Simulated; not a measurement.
# SiAu2, r2SCAN: a self-consistent calculation at fixed positions

Program: an electronic-structure code (development build), plane waves with its own PAW datasets. The cell is a known structure type with other elements put in, then strained and with its atoms displaced. It was generated, and needn't be a real material.

## Input

Lengths are in Å, energies in eV and positions fractional. Keys for the starting density, mixing and convergence are left out.

```yaml
crystal:
  lattice:
    - [-0.210367, 3.418568, 3.328877]
    - [3.198098, -0.044719, 3.163229]
    - [3.19949, 3.254313, -0.046111]
  atoms:
    - { symbol: Si, position: [0.077749, 0.890256, 0.034076] }
    - { symbol: Au, position: [0.306223, 0.212922, 0.272106] }
    - { symbol: Au, position: [0.787814, 0.667226, 0.800523] }
kpoints:
  mp_grid: { grid: [5, 5, 5], shift: [0.0, 0.5, 0.5] }
magnetization:
  spin_polarized: false
scf:
  occupations: { method: gaussian, width: 0.0128 }
  lower_state_search: "off"
hamiltonian:
  pseudopotentials: { kind: paw }
  xc: r2scan
basis:
  ecutwfc: 500
```

## Result

- Free energy: -26964.5604 eV per cell, -8988.1868 eV per atom (its zero depends on the PAW datasets)
- Energy extrapolated to zero smearing: -26964.5602 eV per cell
- Valence electrons: 42
- k-points at the start of the run: 63
- Spin: not polarised

Electrons near each atom are the smooth valence density's integral over a sphere (radii in Å: Si 1.40, Au 1.40). The spheres may overlap, only waves up to 11 Å⁻¹ are summed, and the values aren't ionic charges.

| Atom | Electrons |
|---|---|
| Si 1 | 2.89 |
| Au 2 | 17.69 |
| Au 3 | 17.66 |

Long-wave Fourier components of the smooth valence density, as its integral over the cell times exp(-iG·r), in electrons:

| h k l | d, Å | Re | Im |
|---|---|---|---|
| 1 0 0 | 4.030 | 0.04 | -0.36 |
| 0 0 1 | 3.776 | 3.99 | -0.90 |
| 0 1 0 | 3.768 | -2.46 | -0.44 |
| 1 1 1 | 3.703 | 4.59 | -0.48 |
| 1 0 1 | 3.352 | -21.2 | 11.9 |
| 0 1 1 | 3.294 | -23.9 | -3.11 |
| 1 1 0 | 3.263 | -23.3 | -1.72 |
| 1 -1 0 | 2.425 | 14.8 | -11.9 |
| 1 0 -1 | 2.394 | 18.5 | -1.30 |
| 2 1 1 | 2.378 | 16.6 | -7.86 |
| 0 1 -1 | 2.300 | 14.2 | 9.85 |
| 1 1 2 | 2.281 | 16.3 | -6.40 |
| 1 2 1 | 2.249 | 16.1 | 3.83 |
| 2 0 1 | 2.081 | 0.24 | -0.30 |

This state isn't known to be the ground state.
